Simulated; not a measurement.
# ZnBr2, PBE0 with spin-orbit coupling: a self-consistent calculation at fixed positions

Program: an electronic-structure code (development build), plane waves with its own PAW datasets. The cell matches entry 9009135 of the Crystallography Open Database, at 1.020 times its volume per atom.

## Input

Lengths are in Å, energies in eV and positions fractional. Keys for the starting density, mixing and convergence are left out.

```yaml
crystal:
  lattice:
    - [3.945266, 0.0, 0.0]
    - [-1.972633, 3.416701, 0.0]
    - [0.0, -2.277797, 6.28357]
  atoms:
    - { symbol: Zn, position: [0.0, 0.0, 0.0] }
    - { symbol: Br, position: [0.25, 0.5, 0.75] }
    - { symbol: Br, position: [0.75, 0.5, 0.25] }
kpoints:
  mp_grid: { grid: [3, 3, 2], shift: [0, 0, 0] }
magnetization:
  noncollinear: true
  spin_orbit: true
scf:
  occupations: { method: fermi_dirac }
hamiltonian:
  pseudopotentials: { kind: paw_fr }
  xc: pbe0
basis:
  ecutwfc: 420
```

## Result

The hybrid ran on the mesh above. Its free energy and density were then corrected to a 5×6×3 mesh, by adding the change that a PBE run showed between the two meshes.

- Free energy: -8889.4453 eV per cell, -2963.1484 eV per atom (its zero depends on the PAW datasets)
- Valence electrons: 26
- k-points at the start of the run: 8
- Spin: spinor wavefunctions, with every site's spin moment under 0.01 μB

Electrons near each atom are the smooth valence density's integral over a sphere (radii in Å: Zn 1.40, Br 1.40). The spheres may overlap, only waves up to 11 Å⁻¹ are summed, and the values aren't ionic charges.

| Atom | Electrons |
|---|---|
| Zn 1 | 10.74 |
| Br 2 | 6.03 |
| Br 3 | 6.03 |

Long-wave Fourier components of the smooth valence density, as its integral over the cell times exp(-iG·r), in electrons:

| h k l | d, Å | Re | Im |
|---|---|---|---|
| 0 0 1 | 6.284 | 10.7 | 0.00 |
| 0 1 -1 | 3.362 | 8.79 | 0.00 |
| 1 0 0 | 3.362 | 8.79 | 0.00 |
| 1 -1 0 | 3.362 | 8.79 | 0.00 |
| 0 1 0 | 3.212 | 2.21 | 0.00 |
| 1 0 -1 | 3.212 | 2.21 | 0.00 |
| 1 -1 1 | 3.212 | 2.21 | 0.00 |
| 0 0 2 | 3.142 | 2.40 | 0.00 |
| 0 1 -2 | 2.766 | 12.8 | 0.00 |
| 1 0 1 | 2.766 | 12.8 | 0.00 |
| 1 -1 -1 | 2.766 | 12.8 | 0.00 |
| 0 1 1 | 2.532 | 7.51 | 0.00 |
| 1 0 -2 | 2.532 | 7.51 | 0.00 |
| 1 -1 2 | 2.532 | 7.51 | 0.00 |

This state isn't known to be the ground state.
